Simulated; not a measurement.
# Cl7Zn2Rb3, r2SCAN: a self-consistent calculation at fixed positions

Program: an electronic-structure code (development build), plane waves with its own PAW datasets. The cell is a known structure type with other elements put in, at an estimated volume, with no exact symmetry. It was generated, and needn't be a real material.

## Input

Lengths are in Å, energies in eV and positions fractional. Keys for the starting density, mixing and convergence are left out.

```yaml
crystal:
  lattice:
    - [-0.14923654, 5.0246007, -0.02847999]
    - [5.04663387, -0.14923654, -0.10351424]
    - [2.71660547, 2.51139125, -13.09300825]
  atoms:
    - { symbol: Cl, position: [0.001, 0.043313, 0.993093] }
    - { symbol: Zn, position: [0.363184, 0.419041, 0.220856] }
    - { symbol: Zn, position: [0.602389, 0.585586, 0.795053] }
    - { symbol: Cl, position: [0.63387, 0.085407, 0.802476] }
    - { symbol: Cl, position: [0.105571, 0.558011, 0.817269] }
    - { symbol: Cl, position: [0.385834, 0.843796, 0.170744] }
    - { symbol: Cl, position: [0.940929, 0.387911, 0.17649] }
    - { symbol: Cl, position: [0.283205, 0.261172, 0.396113] }
    - { symbol: Cl, position: [0.712736, 0.60234, 0.626284] }
    - { symbol: Rb, position: [0.503733, 0.532643, 0.001932] }
    - { symbol: Rb, position: [0.176246, 0.19116, 0.641988] }
    - { symbol: Rb, position: [0.854475, 0.817501, 0.339553] }
kpoints:
  mp_grid: { grid: [4, 4, 2], shift: [0.0, 0.0, 0.0] }
magnetization:
  spin_polarized: false
scf:
  occupations: { method: fermi_dirac }
  lower_state_search: "off"
hamiltonian:
  pseudopotentials: { kind: paw }
  xc: r2scan
basis:
  ecutwfc: 500
```

## Result

- Free energy: -24087.4824 eV per cell, -2007.2902 eV per atom (its zero depends on the PAW datasets)
- Energy extrapolated to zero smearing: -24087.4597 eV per cell
- Valence electrons: 100
- k-points at the start of the run: 20
- Spin: not polarised

Electrons near each atom are the smooth valence density's integral over a sphere (radii in Å: Cl 1.28, Zn 1.40, Rb 1.40). The spheres may overlap, only waves up to 11 Å⁻¹ are summed, and the values aren't ionic charges.

| Atom | Electrons |
|---|---|
| Cl 1 | 6.20 |
| Zn 2 | 11.41 |
| Zn 3 | 11.10 |
| Cl 4 | 6.24 |
| Cl 5 | 6.23 |
| Cl 6 | 6.33 |
| Cl 7 | 6.25 |
| Cl 8 | 6.24 |
| Cl 9 | 6.28 |
| Rb 10 | 7.48 |
| Rb 11 | 7.46 |
| Rb 12 | 7.46 |

Long-wave Fourier components of the smooth valence density, as its integral over the cell times exp(-iG·r), in electrons:

| h k l | d, Å | Re | Im |
|---|---|---|---|
| 0 0 1 | 13.018 | 12.0 | 0.72 |
| 0 0 2 | 6.509 | -24.8 | -0.22 |
| 0 1 1 | 4.984 | -9.27 | 1.81 |
| 1 0 1 | 4.939 | -19.1 | -1.85 |
| 1 0 0 | 4.915 | -9.20 | -3.10 |
| 0 1 0 | 4.907 | -19.5 | -2.07 |
| 0 1 2 | 4.437 | 8.02 | 0.94 |
| 1 0 2 | 4.369 | 2.09 | -0.53 |
| 0 0 3 | 4.339 | -3.52 | 0.17 |
| 1 0 -1 | 4.319 | 8.34 | 3.44 |
| 0 1 -1 | 4.280 | -0.69 | 4.88 |
| 0 1 3 | 3.698 | 15.3 | -5.14 |
| 1 -1 0 | 3.666 | 28.1 | 5.55 |
| 1 0 3 | 3.637 | 16.3 | 4.61 |

This state isn't known to be the ground state.
